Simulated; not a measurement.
# NdP, PBE +U with spin-orbit coupling: a self-consistent calculation at fixed positions

Program: an electronic-structure code (development build), plane waves with its own PAW datasets. The cell is a known structure type with other elements put in, at an estimated volume, with no exact symmetry. It was generated, and needn't be a real material.

## Input

Lengths are in Å, energies in eV and positions fractional. Keys for the starting density, mixing and convergence are left out.

```yaml
crystal:
  lattice:
    - [0.0, 2.93591129, 2.93591129]
    - [2.93591129, 0.0, 2.93591129]
    - [2.93591129, 2.93591129, 0.0]
  atoms:
    - { symbol: Nd, position: [0.98749291, 0.023898843, 0.986267055] }
    - { symbol: P, position: [0.493239955, 0.496090236, 0.498622245] }
kpoints:
  mp_grid: { grid: [5, 5, 5], shift: [0.0, 0.0, 0.0] }
magnetization:
  noncollinear: true
  spin_orbit: true
scf:
  occupations: { method: fermi_dirac }
hamiltonian:
  pseudopotentials: { kind: paw_fr }
  xc: pbe
  hubbard:
    projectors: all-electron-ortho-atomic
    sites: [{ species: Nd, l: f, u_eff: 2.63 }]
basis:
  ecutwfc: 420
```

## Result

- Free energy: -8094.2492 eV per cell, -4047.1246 eV per atom (its zero depends on the PAW datasets)
- Energy extrapolated to zero smearing: -8094.1865 eV per cell
- Valence electrons: 19
- k-points at the start of the run: 63
- Spin: spinor wavefunctions, with every site's spin moment under 0.01 μB

Electrons near each atom are the smooth valence density's integral over a sphere (radii in Å: Nd 1.40, P 1.39). The spheres may overlap, only waves up to 11 Å⁻¹ are summed, and the values aren't ionic charges.

| Atom | Electrons |
|---|---|
| Nd 1 | 11.47 |
| P 2 | 4.56 |

Eigenvalues of the Hubbard occupation matrices (spin and orbital together):

- Nd 1 4f: 0.00 0.00 0.01 0.01 0.01 0.01 0.02 0.02 0.03 0.03 0.53 0.53 0.99 0.99

Long-wave Fourier components of the smooth valence density, as the integral over the cell of the density times exp(-iG·r), in electrons:

| h k l | d, Å | Re | Im |
|---|---|---|---|
| 0 0 1 | 3.390 | 5.12 | 0.63 |
| 0 1 0 | 3.390 | 5.06 | -1.19 |
| 1 0 0 | 3.390 | 5.12 | 0.49 |
| 1 1 1 | 3.390 | 5.15 | -0.07 |
| 0 1 1 | 2.936 | 8.06 | -0.34 |
| 1 0 1 | 2.936 | 7.99 | 1.12 |
| 1 1 0 | 2.936 | 8.05 | -0.32 |
| 0 1 -1 | 2.076 | 3.75 | -0.80 |
| 1 0 -1 | 2.076 | 3.85 | -0.01 |
| 1 1 2 | 2.076 | 3.83 | 0.38 |
| 1 2 1 | 2.076 | 3.81 | -0.43 |
| 1 -1 0 | 2.076 | 3.76 | 0.79 |
| 2 1 1 | 2.076 | 3.83 | 0.37 |
| 0 1 2 | 1.770 | 2.24 | 0.05 |

A later search on this cell and these settings reached a lower state, so the state above isn't the ground state. An open f shell has many self-consistent states, and a run often ends in a higher one.
